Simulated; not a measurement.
# Mo4C6Er4, a composed functional: a self-consistent calculation at fixed positions

Program: an electronic-structure code (development build), plane waves with its own PAW datasets. The cell is a slab in vacuum. It was generated, and needn't be a real material.

## Input

Lengths are in Å, energies in eV and positions fractional. Keys for the starting density, mixing and convergence are left out.

```yaml
crystal:
  lattice:
    - [5.714948, 0.0, 0.0]
    - [2.136629, -5.710505, 0.0]
    - [0.0, 0.0, 23.09561789]
  atoms:
    - { symbol: Mo, position: [0.714306, 0.302082, 0.36803519] }
    - { symbol: Mo, position: [0.769143, 0.128829, 0.50710517] }
    - { symbol: Mo, position: [0.360937, 0.618673, 0.47589449] }
    - { symbol: Mo, position: [0.481561, 0.381106, 0.60531197] }
    - { symbol: C, position: [0.080836, 0.845921, 0.49425562] }
    - { symbol: C, position: [0.129232, 0.667358, 0.63196482] }
    - { symbol: Er, position: [0.829117, 0.728489, 0.40956501] }
    - { symbol: Er, position: [0.890047, 0.560009, 0.53366913] }
    - { symbol: Er, position: [0.208088, 0.164975, 0.43819802] }
    - { symbol: Er, position: [0.280395, 0.937022, 0.57713749] }
    - { symbol: C, position: [0.840072, 0.349177, 0.45696901] }
    - { symbol: C, position: [0.805541, 0.180211, 0.58591596] }
    - { symbol: C, position: [0.279543, 0.454704, 0.37953735] }
    - { symbol: C, position: [0.332801, 0.279572, 0.52217614] }
kpoints:
  mp_grid: { grid: [4, 3, 1], shift: [0.5, 0.0, 0.0] }
magnetization:
  spin_polarized: false
scf:
  occupations: { method: gaussian, width: 0.0245 }
  lower_state_search: "off"
hamiltonian:
  pseudopotentials: { kind: paw }
  xc: { exchange: rpbe, correlation: lda }
efield:
  axis: 3
  dipole_correction: true
basis:
  ecutwfc: 420
```

## Result

- Free energy: -70277.9950 eV per cell, -5019.8568 eV per atom (its zero depends on the PAW datasets)
- Energy extrapolated to zero smearing: -70277.9808 eV per cell
- Valence electrons: 168
- k-points at the start of the run: 6
- Spin: not polarised

Electrons near each atom are the smooth valence density's integral over a sphere (radii in Å: Mo 1.40, C 1.06, Er 1.40). The spheres may overlap, only waves up to 11 Å⁻¹ are summed, and the values aren't ionic charges.

| Atom | Electrons |
|---|---|
| Mo 1 | 12.42 |
| Mo 2 | 13.41 |
| Mo 3 | 13.02 |
| Mo 4 | 12.79 |
| C 5 | 4.29 |
| C 6 | 3.33 |
| Er 7 | 20.07 |
| Er 8 | 20.20 |
| Er 9 | 20.45 |
| Er 10 | 20.10 |
| C 11 | 4.13 |
| C 12 | 4.05 |
| C 13 | 3.42 |
| C 14 | 3.72 |

Long-wave Fourier components of the smooth valence density, as its integral over the cell times exp(-iG·r), in electrons:

| h k l | d, Å | Re | Im |
|---|---|---|---|
| 0 0 1 | 23.096 | -148 | -6.80 |
| 0 0 2 | 11.548 | 96.2 | 8.90 |
| 0 0 3 | 7.699 | -37.1 | -5.18 |
| 0 0 4 | 5.774 | -7.45 | -1.44 |
| 0 1 0 | 5.710 | -10.4 | -7.01 |
| 0 1 1 | 5.544 | 3.57 | 8.35 |
| 0 1 -1 | 5.544 | 11.9 | 1.20 |
| 1 0 0 | 5.353 | 11.4 | -0.45 |
| 1 0 1 | 5.214 | 1.92 | -5.24 |
| 1 0 -1 | 5.214 | -26.0 | 8.72 |
| 0 1 2 | 5.119 | 3.04 | -4.98 |
| 0 1 -2 | 5.119 | -6.97 | 5.20 |
| 1 0 2 | 4.856 | -5.72 | 7.49 |
| 1 0 -2 | 4.856 | 32.3 | -15.9 |

This state isn't known to be the ground state.
